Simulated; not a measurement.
# Te3HHf2, a composed functional: a self-consistent calculation at fixed positions

Program: an electronic-structure code (development build), plane waves with its own PAW datasets. The cell is a known structure type with other elements put in, at an estimated volume. It was generated, and needn't be a real material.

## Input

Lengths are in Å, energies in eV and positions fractional. Keys for the starting density, mixing and convergence are left out.

```yaml
crystal:
  lattice:
    - [4.047852, 0.0, 0.0]
    - [0.0, 4.047852, 0.0]
    - [0.0, 0.0, 8.871397]
  atoms:
    - { symbol: Te, position: [0.5, 0.5, 0.0] }
    - { symbol: H, position: [0.0, 0.0, 0.0] }
    - { symbol: Hf, position: [0.0, 0.5, 0.734] }
    - { symbol: Hf, position: [0.5, 0.0, 0.266] }
    - { symbol: Te, position: [0.0, 0.5, 0.382] }
    - { symbol: Te, position: [0.5, 0.0, 0.618] }
kpoints:
  mp_grid: { grid: [5, 5, 2], shift: [0.0, 0.0, 0.0] }
magnetization:
  spin_polarized: false
scf:
  occupations: { method: fermi_dirac, width: 0.0119 }
  lower_state_search: "off"
hamiltonian:
  pseudopotentials: { kind: paw }
  xc: { exchange: r2scan, correlation: pbe }
basis:
  ecutwfc: 500
```

## Result

- Free energy: -52462.7612 eV per cell, -8743.7935 eV per atom (its zero depends on the PAW datasets)
- Energy extrapolated to zero smearing: -52462.7606 eV per cell
- Valence electrons: 101
- k-points at the start of the run: 12
- Spin: not polarised

Electrons near each atom are the smooth valence density's integral over a sphere (radii in Å: Te 1.40, H 0.66, Hf 1.40). The spheres may overlap, only waves up to 11 Å⁻¹ are summed, and the values aren't ionic charges.

| Atom | Electrons |
|---|---|
| Te 1 | 14.10 |
| H 2 | 0.48 |
| Hf 3 | 23.66 |
| Hf 4 | 23.66 |
| Te 5 | 14.23 |
| Te 6 | 14.23 |

Long-wave Fourier components of the smooth valence density, as its integral over the cell times exp(-iG·r), in electrons:

| h k l | d, Å | Re | Im |
|---|---|---|---|
| 0 0 1 | 8.871 | -10.9 | 0.00 |
| 0 0 2 | 4.436 | -25.8 | 0.00 |
| 0 1 0 | 4.048 | -10.8 | 0.00 |
| 1 0 0 | 4.048 | -10.8 | 0.00 |
| 0 1 1 | 3.683 | -10.2 | -23.8 |
| 0 1 -1 | 3.683 | -10.2 | 23.8 |
| 1 0 1 | 3.683 | -10.2 | 23.8 |
| 1 0 -1 | 3.683 | -10.2 | -23.8 |
| 0 1 2 | 2.990 | -8.68 | -11.8 |
| 0 1 -2 | 2.990 | -8.68 | 11.8 |
| 1 0 2 | 2.990 | -8.68 | 11.8 |
| 1 0 -2 | 2.990 | -8.68 | -11.8 |
| 0 0 3 | 2.957 | 31.5 | 0.00 |
| 1 1 0 | 2.862 | -41.8 | 0.00 |

This state isn't known to be the ground state.
